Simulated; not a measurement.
# B7P8, PBE: a self-consistent calculation at fixed positions

Program: an electronic-structure code (development build), plane waves with its own PAW datasets. The cell is a crystal's, with a point defect. It was generated, and needn't be a real material.

## Input

Lengths are in Å, energies in eV and positions fractional. Keys for the starting density, mixing and convergence are left out.

```yaml
crystal:
  lattice:
    - [0.0, 4.57641148, 4.57641148]
    - [4.57641148, 0.0, 4.57641148]
    - [4.57641148, 4.57641148, 0.0]
  atoms:
    - { symbol: B, position: [0.0, 0.0, 0.5] }
    - { symbol: B, position: [0.0, 0.5, 0.0] }
    - { symbol: B, position: [0.0, 0.5, 0.5] }
    - { symbol: B, position: [0.5, 0.0, 0.0] }
    - { symbol: B, position: [0.5, 0.0, 0.5] }
    - { symbol: B, position: [0.5, 0.5, 0.0] }
    - { symbol: B, position: [0.5, 0.5, 0.5] }
    - { symbol: P, position: [0.124578753, 0.124578753, 0.124578753], spin: 0.5 }
    - { symbol: P, position: [0.124578753, 0.124578753, 0.626263741], spin: 0.5 }
    - { symbol: P, position: [0.124578753, 0.626263741, 0.124578753], spin: 0.5 }
    - { symbol: P, position: [0.125, 0.625, 0.625] }
    - { symbol: P, position: [0.626263741, 0.124578753, 0.124578753], spin: 0.5 }
    - { symbol: P, position: [0.625, 0.125, 0.625] }
    - { symbol: P, position: [0.625, 0.625, 0.125] }
    - { symbol: P, position: [0.625, 0.625, 0.625] }
kpoints:
  mp_grid: { grid: [4, 4, 4], shift: [0.0, 0.0, 0.0] }
magnetization:
  spin_polarized: true
scf:
  occupations: { method: fermi_dirac }
hamiltonian:
  pseudopotentials: { kind: paw }
  xc: pbe
basis:
  ecutwfc: 420
total_charge: -1
```

## Result

- Free energy: -7131.5275 eV per cell, -475.4352 eV per atom (its zero depends on the PAW datasets)
- Energy extrapolated to zero smearing: -7131.4829 eV per cell
- Valence electrons: 62
- k-points at the start of the run: 8
- Spin: collinear, with every site's spin moment under 0.01 μB

Electrons near each atom are the smooth valence density's integral over a sphere (radii in Å: B 1.15, P 1.39). The spheres may overlap, only waves up to 11 Å⁻¹ are summed, and the values aren't ionic charges.

| Atom | Electrons |
|---|---|
| B 1 | 3.24 |
| B 2 | 3.24 |
| B 3 | 3.24 |
| B 4 | 3.24 |
| B 5 | 3.24 |
| B 6 | 3.24 |
| B 7 | 3.26 |
| P 8 | 4.91 |
| P 9 | 4.91 |
| P 10 | 4.91 |
| P 11 | 5.18 |
| P 12 | 4.91 |
| P 13 | 5.18 |
| P 14 | 5.18 |
| P 15 | 5.18 |

Long-wave Fourier components of the smooth valence density, as its integral over the cell times exp(-iG·r), in electrons:

| h k l | d, Å | Re | Im |
|---|---|---|---|
| 0 1 0 | 5.284 | -2.13 | -0.04 |
| 1 0 0 | 5.284 | -2.13 | -0.04 |
| 1 1 1 | 5.284 | -2.13 | 0.04 |
| 0 0 1 | 5.284 | -2.13 | -0.04 |
| 0 1 1 | 4.576 | -2.04 | 0.00 |
| 1 0 1 | 4.576 | -2.04 | 0.00 |
| 1 1 0 | 4.576 | -2.04 | 0.00 |
| 1 -1 0 | 3.236 | -1.45 | 0.00 |
| 0 1 -1 | 3.236 | -1.45 | 0.00 |
| 1 0 -1 | 3.236 | -1.45 | 0.00 |
| 1 2 1 | 3.236 | -1.45 | 0.00 |
| 2 1 1 | 3.236 | -1.45 | 0.00 |
| 1 1 2 | 3.236 | -1.45 | 0.00 |
| 0 2 1 | 2.760 | -1.20 | 0.07 |

This state isn't known to be the ground state.
